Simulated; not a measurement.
# PdCrS2, PBE: a self-consistent calculation at fixed positions

Program: an electronic-structure code (development build), plane waves with its own PAW datasets. The cell is a known structure type with other elements put in, then strained and with its atoms displaced. It was generated, and needn't be a real material.

## Input

Lengths are in Å, energies in eV and positions fractional. Keys for the starting density, mixing and convergence are left out.

```yaml
crystal:
  lattice:
    - [1.745417, 2.988642, 0.087844]
    - [-1.705077, 2.965352, 0.007675]
    - [-1.562142, 1.088258, 6.522594]
  atoms:
    - { symbol: Pd, position: [0.160894, 0.719086, 0.454798] }
    - { symbol: Cr, position: [0.997104, 0.007744, 0.004558] }
    - { symbol: S, position: [0.269512, 0.472926, 0.806143] }
    - { symbol: S, position: [0.73779, 0.543014, 0.194484] }
kpoints:
  mp_grid: { grid: [6, 6, 3], shift: [0.5, 0.0, 0.0] }
magnetization:
  spin_polarized: false
scf:
  occupations: { method: fermi_dirac }
  lower_state_search: "off"
hamiltonian:
  pseudopotentials: { kind: paw }
  xc: pbe
basis:
  ecutwfc: 420
```

## Result

- Free energy: -12155.7745 eV per cell, -3038.9436 eV per atom (its zero depends on the PAW datasets)
- Energy extrapolated to zero smearing: -12155.6794 eV per cell
- Valence electrons: 44
- k-points at the start of the run: 54
- Spin: not polarised

Electrons near each atom are the smooth valence density's integral over a sphere (radii in Å: Pd 1.40, Cr 1.40, S 1.32). The spheres may overlap, only waves up to 11 Å⁻¹ are summed, and the values aren't ionic charges.

| Atom | Electrons |
|---|---|
| Pd 1 | 17.20 |
| Cr 2 | 13.70 |
| S 3 | 5.50 |
| S 4 | 5.52 |

Long-wave Fourier components of the smooth valence density, as its integral over the cell times exp(-iG·r), in electrons:

| h k l | d, Å | Re | Im |
|---|---|---|---|
| 0 0 1 | 6.539 | 0.46 | -4.89 |
| 0 0 2 | 3.269 | 15.8 | 6.11 |
| 1 0 0 | 2.990 | 15.0 | -9.64 |
| 1 1 0 | 2.928 | 16.9 | 7.57 |
| 0 1 1 | 2.923 | 13.7 | -10.8 |
| 1 1 1 | 2.873 | -1.26 | -9.84 |
| 0 1 0 | 2.859 | 2.27 | 10.8 |
| 1 0 -1 | 2.824 | 1.49 | 11.2 |
| 1 0 1 | 2.626 | 4.35 | 6.72 |
| 0 1 2 | 2.512 | 4.41 | 6.13 |
| 1 1 -1 | 2.509 | 2.47 | -4.71 |
| 1 1 2 | 2.408 | 8.42 | 8.60 |
| 0 1 -1 | 2.395 | 5.29 | -9.43 |
| 1 0 -2 | 2.320 | 5.85 | -8.44 |

This state isn't known to be the ground state.
